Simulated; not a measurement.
# Ba2CuBrP2, ωPBEh: a self-consistent calculation at fixed positions

Program: an electronic-structure code (development build), plane waves with its own PAW datasets. The cell is a known structure type with other elements put in, at an estimated volume. It was generated, and needn't be a real material.

## Input

Lengths are in Å, energies in eV and positions fractional. Keys for the starting density, mixing and convergence are left out.

```yaml
crystal:
  lattice:
    - [4.539175, 0.0, 0.0]
    - [-2.269587, 3.931046, 0.0]
    - [-2.269587, 1.310349, 10.397011]
  atoms:
    - { symbol: Ba, position: [0.7475, 0.2525, 0.2425] }
    - { symbol: Ba, position: [0.2525, 0.7475, 0.7575] }
    - { symbol: Cu, position: [0.5, 0.5, 0.5] }
    - { symbol: Br, position: [0.0, 0.0, 0.0] }
    - { symbol: P, position: [0.439, 0.561, 0.317] }
    - { symbol: P, position: [0.561, 0.439, 0.683] }
kpoints:
  mp_grid: { grid: [3, 3, 1], shift: [0, 0, 0] }
magnetization:
  spin_polarized: false
scf:
  occupations: { method: cold, width: 0.0118 }
hamiltonian:
  pseudopotentials: { kind: paw }
  xc: wpbeh
basis:
  ecutwfc: 420
```

## Result

The hybrid ran on the mesh above. Its free energy and density were then corrected to a 5×5×2 mesh, by adding the change that a PBE run showed between the two meshes.

- Free energy: -22824.1249 eV per cell, -3804.0208 eV per atom (its zero depends on the PAW datasets)
- Valence electrons: 56
- k-points at the start of the run: 4
- Spin: not polarised

Electrons near each atom are the smooth valence density's integral over a sphere (radii in Å: Ba 1.40, Cu 1.40, Br 1.40, P 1.39). The spheres may overlap, only waves up to 11 Å⁻¹ are summed, and the values aren't ionic charges.

| Atom | Electrons |
|---|---|
| Ba 1 | 7.50 |
| Ba 2 | 7.50 |
| Cu 3 | 19.37 |
| Br 4 | 6.07 |
| P 5 | 5.22 |
| P 6 | 5.22 |

Long-wave Fourier components of the smooth valence density, as its integral over the cell times exp(-iG·r), in electrons:

| h k l | d, Å | Re | Im |
|---|---|---|---|
| 0 0 1 | 10.397 | -14.9 | 0.00 |
| 0 0 2 | 5.199 | 4.41 | 0.00 |
| 1 -1 -1 | 3.900 | -17.3 | 0.00 |
| 0 1 0 | 3.900 | -17.3 | 0.00 |
| 1 0 0 | 3.900 | -17.3 | 0.00 |
| 0 1 1 | 3.812 | 14.4 | 0.00 |
| 1 -1 0 | 3.812 | 14.3 | 0.00 |
| 1 0 -1 | 3.812 | 14.4 | 0.00 |
| 1 -1 -2 | 3.510 | 28.1 | 0.00 |
| 0 1 -1 | 3.510 | 28.1 | 0.00 |
| 1 0 1 | 3.510 | 28.1 | 0.00 |
| 0 0 3 | 3.466 | -8.41 | 0.00 |
| 0 1 2 | 3.326 | -10.8 | 0.00 |
| 1 0 -2 | 3.326 | -10.8 | 0.00 |

This state isn't known to be the ground state.
